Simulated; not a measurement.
# Ni3S3, a composed functional: a self-consistent calculation at fixed positions

Program: an electronic-structure code (development build), plane waves with its own PAW datasets. The cell is strained, with displaced atoms. It was generated, and needn't be a real material.

## Input

Lengths are in Å, energies in eV and positions fractional. Keys for the starting density, mixing and convergence are left out.

```yaml
crystal:
  lattice:
    - [-0.015664, 0.004314, 3.223126]
    - [-4.862042, 2.843188, 1.102086]
    - [0.017764, -5.64225, 1.066787]
  atoms:
    - { symbol: Ni, position: [0.985806, 0.270233, 0.015333] }
    - { symbol: Ni, position: [0.963928, 0.006314, 0.262269] }
    - { symbol: Ni, position: [0.268995, 0.753033, 0.75589] }
    - { symbol: S, position: [0.693255, 0.681999, 0.037334] }
    - { symbol: S, position: [0.715063, 0.009309, 0.660473] }
    - { symbol: S, position: [0.399111, 0.345527, 0.347594] }
kpoints:
  mp_grid: { grid: [4, 2, 2], shift: [0, 0, 0] }
magnetization:
  spin_polarized: false
scf:
  occupations: { method: methfessel_paxton, width: 0.0213 }
hamiltonian:
  pseudopotentials: { kind: paw }
  xc:
    exchange: pbe
    correlation: pbe
    exx: { coeff: 0.374, omega: 0.108 }
basis:
  ecutwfc: 420
```

## Result

The hybrid ran on the mesh above. Its free energy and density were then corrected to a 6×4×4 mesh, by adding the change that a PBE run showed between the two meshes.

- Free energy: -20220.8850 eV per cell, -3370.1475 eV per atom (its zero depends on the PAW datasets)
- Valence electrons: 72
- k-points at the start of the run: 12
- Spin: not polarised

Electrons near each atom are the smooth valence density's integral over a sphere (radii in Å: Ni 1.38, S 1.32). The spheres may overlap, only waves up to 11 Å⁻¹ are summed, and the values aren't ionic charges.

| Atom | Electrons |
|---|---|
| Ni 1 | 17.85 |
| Ni 2 | 18.09 |
| Ni 3 | 17.72 |
| S 4 | 5.47 |
| S 5 | 5.40 |
| S 6 | 5.49 |

Long-wave Fourier components of the smooth valence density, as its integral over the cell times exp(-iG·r), in electrons:

| h k l | d, Å | Re | Im |
|---|---|---|---|
| 0 1 -1 | 4.894 | 14.1 | 0.23 |
| 0 0 1 | 4.859 | 14.7 | -2.38 |
| 0 1 0 | 4.845 | 14.3 | -0.39 |
| 1 1 0 | 3.021 | 24.1 | -9.61 |
| 1 0 1 | 3.010 | 27.0 | -12.3 |
| 1 0 0 | 3.001 | 21.6 | -5.77 |
| 0 1 -2 | 2.822 | -15.5 | -22.4 |
| 0 2 -1 | 2.813 | -16.7 | 22.7 |
| 0 1 1 | 2.793 | -19.8 | -18.9 |
| 1 1 -1 | 2.567 | -4.53 | -16.4 |
| 1 1 1 | 2.564 | 0.53 | -15.8 |
| 1 -1 1 | 2.549 | -1.77 | -15.3 |
| 0 2 -2 | 2.447 | -11.3 | 0.26 |
| 0 0 2 | 2.430 | -11.9 | -0.28 |

This state isn't known to be the ground state.
